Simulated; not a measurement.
# RuCu5, PBE: a self-consistent calculation at fixed positions

Program: an electronic-structure code (development build), plane waves with its own PAW datasets. The cell is a known structure type with other elements put in, at an estimated volume. It was generated, and needn't be a real material.

## Input

Lengths are in Å, energies in eV and positions fractional. Keys for the starting density, mixing and convergence are left out.

```yaml
crystal:
  lattice:
    - [0.0, 3.35794, 3.35794]
    - [3.35794, 0.0, 3.35794]
    - [3.35794, 3.35794, 0.0]
  atoms:
    - { symbol: Ru, position: [0.0, 0.0, 0.0] }
    - { symbol: Cu, position: [0.25, 0.25, 0.25] }
    - { symbol: Cu, position: [0.625, 0.625, 0.625] }
    - { symbol: Cu, position: [0.125, 0.625, 0.625] }
    - { symbol: Cu, position: [0.625, 0.625, 0.125] }
    - { symbol: Cu, position: [0.625, 0.125, 0.625] }
kpoints:
  mp_grid: { grid: [5, 5, 5], shift: [0.0, 0.0, 0.0] }
magnetization:
  spin_polarized: false
scf:
  occupations: { method: fermi_dirac }
  lower_state_search: "off"
hamiltonian:
  pseudopotentials: { kind: paw }
  xc: pbe
basis:
  ecutwfc: 420
```

## Result

- Free energy: -39002.8499 eV per cell, -6500.4750 eV per atom (its zero depends on the PAW datasets)
- Energy extrapolated to zero smearing: -39002.7676 eV per cell
- Valence electrons: 111
- k-points at the start of the run: 10
- Spin: not polarised

Electrons near each atom are the smooth valence density's integral over a sphere (radii in Å: Ru 1.40, Cu 1.40). The spheres may overlap, only waves up to 11 Å⁻¹ are summed, and the values aren't ionic charges.

| Atom | Electrons |
|---|---|
| Ru 1 | 14.86 |
| Cu 2 | 18.33 |
| Cu 3 | 18.77 |
| Cu 4 | 18.77 |
| Cu 5 | 18.77 |
| Cu 6 | 18.77 |

Long-wave Fourier components of the smooth valence density, as its integral over the cell times exp(-iG·r), in electrons:

| h k l | d, Å | Re | Im |
|---|---|---|---|
| 0 0 1 | 3.877 | -11.0 | 6.65 |
| 0 1 0 | 3.877 | -11.0 | 6.65 |
| 1 0 0 | 3.877 | -11.0 | 6.65 |
| 1 1 1 | 3.877 | -11.0 | -6.65 |
| 0 1 1 | 3.358 | -4.66 | 0.00 |
| 1 0 1 | 3.358 | -4.66 | 0.00 |
| 1 1 0 | 3.358 | -4.66 | 0.00 |
| 0 1 -1 | 2.374 | 20.3 | 0.00 |
| 1 0 -1 | 2.374 | 20.3 | 0.00 |
| 1 1 2 | 2.374 | 20.3 | 0.00 |
| 1 -1 0 | 2.374 | 20.3 | 0.00 |
| 1 2 1 | 2.374 | 20.3 | 0.00 |
| 2 1 1 | 2.374 | 20.3 | 0.00 |
| 0 1 2 | 2.025 | 22.1 | 27.7 |

This state isn't known to be the ground state.
